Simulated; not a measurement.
# V2O4Li2, a composed functional: a self-consistent calculation at fixed positions

Program: an electronic-structure code (development build), plane waves with its own PAW datasets. The cell is a slab in vacuum. It was generated, and needn't be a real material.

## Input

Lengths are in Å, energies in eV and positions fractional. Keys for the starting density, mixing and convergence are left out.

```yaml
crystal:
  lattice:
    - [2.785085, 0.0, 0.0]
    - [-1.579012, -2.49612, 0.0]
    - [0.0, 0.0, 18.847401]
  atoms:
    - { symbol: V, position: [0.536264, 0.442659, 0.027043] }
    - { symbol: V, position: [0.865091, 0.159701, 0.298768] }
    - { symbol: O, position: [0.882529, 0.14325, 0.087613] }
    - { symbol: O, position: [0.187102, 0.786672, 0.358872] }
    - { symbol: O, position: [0.558703, 0.479657, 0.2349] }
    - { symbol: O, position: [0.843795, 0.144214, 0.506195] }
    - { symbol: Li, position: [0.2028, 0.804483, 0.161958] }
    - { symbol: Li, position: [0.534788, 0.46911, 0.434417] }
kpoints:
  mp_grid: { grid: [8, 7, 1], shift: [0.0, 0.5, 0.0] }
magnetization:
  spin_polarized: false
scf:
  occupations: { method: fermi_dirac }
  lower_state_search: "off"
hamiltonian:
  pseudopotentials: { kind: paw }
  xc:
    exchange: { pbe: { weight: 1.0, kappa: 1.093, mu: 0.2461 } }
    correlation: pbe
basis:
  ecutwfc: 420
```

## Result

- Free energy: -8541.4681 eV per cell, -1067.6835 eV per atom (its zero depends on the PAW datasets)
- Energy extrapolated to zero smearing: -8541.3505 eV per cell
- Valence electrons: 56
- k-points at the start of the run: 29
- Spin: not polarised

Electrons near each atom are the smooth valence density's integral over a sphere (radii in Å: V 1.40, O 0.95, Li 1.40). The spheres may overlap, only waves up to 11 Å⁻¹ are summed, and the values aren't ionic charges.

| Atom | Electrons |
|---|---|
| V 1 | 12.50 |
| V 2 | 13.08 |
| O 3 | 5.75 |
| O 4 | 5.76 |
| O 5 | 5.75 |
| O 6 | 5.23 |
| Li 7 | 3.23 |
| Li 8 | 3.20 |

Long-wave Fourier components of the smooth valence density, as its integral over the cell times exp(-iG·r), in electrons:

| h k l | d, Å | Re | Im |
|---|---|---|---|
| 0 0 1 | 18.847 | 3.49 | -31.4 |
| 0 0 2 | 9.424 | 3.77 | 1.36 |
| 0 0 3 | 6.282 | 13.1 | -3.39 |
| 0 0 4 | 4.712 | 12.3 | -17.6 |
| 0 0 5 | 3.769 | -7.10 | -8.10 |
| 0 0 6 | 3.141 | 5.68 | -4.11 |
| 0 0 7 | 2.692 | -1.37 | -5.79 |
| 1 -1 0 | 2.508 | 2.89 | 4.61 |
| 0 1 0 | 2.496 | -2.06 | -9.97 |
| 1 -1 1 | 2.486 | 10.5 | -4.30 |
| 1 -1 -1 | 2.486 | 4.47 | -5.38 |
| 0 1 1 | 2.474 | -10.9 | -1.87 |
| 0 1 -1 | 2.474 | -2.96 | -1.19 |
| 1 -1 2 | 2.423 | 4.56 | -5.82 |

This state isn't known to be the ground state.
